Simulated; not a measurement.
# Ba2PdO3, PBE0: a self-consistent calculation at fixed positions

Program: an electronic-structure code (development build), plane waves with its own PAW datasets. The cell is strained, with displaced atoms. It was generated, and needn't be a real material.

## Input

Lengths are in Å, energies in eV and positions fractional. Keys for the starting density, mixing and convergence are left out.

```yaml
crystal:
  lattice:
    - [0.007574, 0.019755, 3.875424]
    - [-0.008817, -4.155814, -0.02101]
    - [6.688765, 2.082439, -1.914043]
  atoms:
    - { symbol: Ba, position: [0.351239, 0.30532, 0.684639], spin: 0.0 }
    - { symbol: Ba, position: [0.620052, 0.733322, 0.298266], spin: 0.0 }
    - { symbol: Pd, position: [0.013012, 0.958027, 0.021017], spin: 1.0 }
    - { symbol: O, position: [0.02529, 0.52858, 0.970798], spin: 0.0 }
    - { symbol: O, position: [0.099725, 0.114611, 0.317893], spin: 0.0 }
    - { symbol: O, position: [0.915526, 0.879617, 0.736158], spin: 0.0 }
kpoints:
  mp_grid: { grid: [3, 3, 2], shift: [0, 0, 0] }
magnetization:
  spin_polarized: true
scf:
  occupations: { method: fermi_dirac }
hamiltonian:
  pseudopotentials: { kind: paw }
  xc: pbe0
basis:
  ecutwfc: 420
```

## Result

The hybrid ran on the mesh above. Its free energy and density were then corrected to a 5×5×3 mesh, by adding the change that a PBE run showed between the two meshes.

- Free energy: -20585.5875 eV per cell, -3430.9313 eV per atom (its zero depends on the PAW datasets)
- Valence electrons: 56
- k-points at the start of the run: 10
- Spin: collinear, with every site's spin moment under 0.01 μB

Electrons near each atom are the smooth valence density's integral over a sphere (radii in Å: Ba 1.40, Pd 1.40, O 0.95). The spheres may overlap, only waves up to 11 Å⁻¹ are summed, and the values aren't ionic charges.

| Atom | Electrons |
|---|---|
| Ba 1 | 7.43 |
| Ba 2 | 7.46 |
| Pd 3 | 18.18 |
| O 4 | 5.82 |
| O 5 | 5.74 |
| O 6 | 5.68 |

Long-wave Fourier components of the smooth valence density, as its integral over the cell times exp(-iG·r), in electrons:

| h k l | d, Å | Re | Im |
|---|---|---|---|
| 0 0 1 | 6.688 | 13.6 | -0.81 |
| 0 1 -1 | 3.973 | 4.05 | 9.62 |
| 0 1 0 | 3.964 | 13.6 | 4.93 |
| 1 0 0 | 3.726 | 20.4 | -2.90 |
| 1 0 -1 | 3.718 | 16.7 | -0.80 |
| 0 0 2 | 3.344 | 2.24 | 0.56 |
| 0 1 -2 | 3.046 | 3.31 | 3.87 |
| 0 1 1 | 3.034 | 6.34 | 2.18 |
| 1 0 1 | 2.930 | 14.9 | 0.02 |
| 1 0 -2 | 2.919 | 12.8 | -2.87 |
| 1 -1 0 | 2.849 | 20.1 | -3.26 |
| 1 1 -1 | 2.820 | 20.1 | 6.14 |
| 1 -1 1 | 2.626 | 4.88 | -5.16 |
| 1 -1 -1 | 2.615 | -1.29 | -2.38 |

This state isn't known to be the ground state.
